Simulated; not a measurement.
# OsTi, PBE0: a self-consistent calculation at fixed positions

Program: an electronic-structure code (development build), plane waves with its own PAW datasets. The cell is strained, with displaced atoms. It was generated, and needn't be a real material.

## Input

Lengths are in Å, energies in eV and positions fractional. Keys for the starting density, mixing and convergence are left out.

```yaml
crystal:
  lattice:
    - [3.184617, -0.019965, 0.130091]
    - [-0.019965, 3.113201, 0.041889]
    - [0.130091, 0.041889, 3.025696]
  atoms:
    - { symbol: Os, position: [0.972756, 0.055487, 0.015182] }
    - { symbol: Ti, position: [0.515344, 0.467109, 0.469604] }
kpoints:
  mp_grid: { grid: [4, 4, 4], shift: [0, 0, 0] }
magnetization:
  spin_polarized: false
scf:
  occupations: { method: fermi_dirac, width: 0.0356 }
hamiltonian:
  pseudopotentials: { kind: paw }
  xc: pbe0
basis:
  ecutwfc: 420
```

## Result

The hybrid ran on the mesh above. Its free energy and density were then corrected to a 6×6×6 mesh, by adding the change that a PBE run showed between the two meshes.

- Free energy: -13883.7024 eV per cell, -6941.8512 eV per atom (its zero depends on the PAW datasets)
- Valence electrons: 28
- k-points at the start of the run: 36
- Spin: not polarised

Electrons near each atom are the smooth valence density's integral over a sphere (radii in Å: Os 1.40, Ti 1.40). The spheres may overlap, only waves up to 11 Å⁻¹ are summed, and the values aren't ionic charges.

| Atom | Electrons |
|---|---|
| Os 1 | 15.04 |
| Ti 2 | 11.37 |

Long-wave Fourier components of the smooth valence density, as its integral over the cell times exp(-iG·r), in electrons:

| h k l | d, Å | Re | Im |
|---|---|---|---|
| 1 0 0 | 3.176 | 1.96 | 2.42 |
| 0 1 0 | 3.112 | 1.55 | -4.82 |
| 0 0 1 | 3.017 | 1.94 | -2.29 |
| 1 0 1 | 2.285 | 11.9 | 1.01 |
| 1 -1 0 | 2.239 | 10.5 | 1.44 |
| 1 1 0 | 2.207 | 11.2 | -0.47 |
| 0 1 1 | 2.197 | 10.2 | -0.51 |
| 0 1 -1 | 2.136 | 10.6 | -1.34 |
| 1 0 -1 | 2.101 | 10.1 | 0.04 |
| 1 1 1 | 1.852 | 0.07 | -2.44 |
| 1 -1 1 | 1.833 | -0.35 | 2.21 |
| 1 -1 -1 | 1.765 | -0.32 | 4.06 |
| 1 1 -1 | 1.718 | -0.17 | 0.02 |
| 2 0 0 | 1.588 | 6.02 | 0.36 |

This state isn't known to be the ground state.
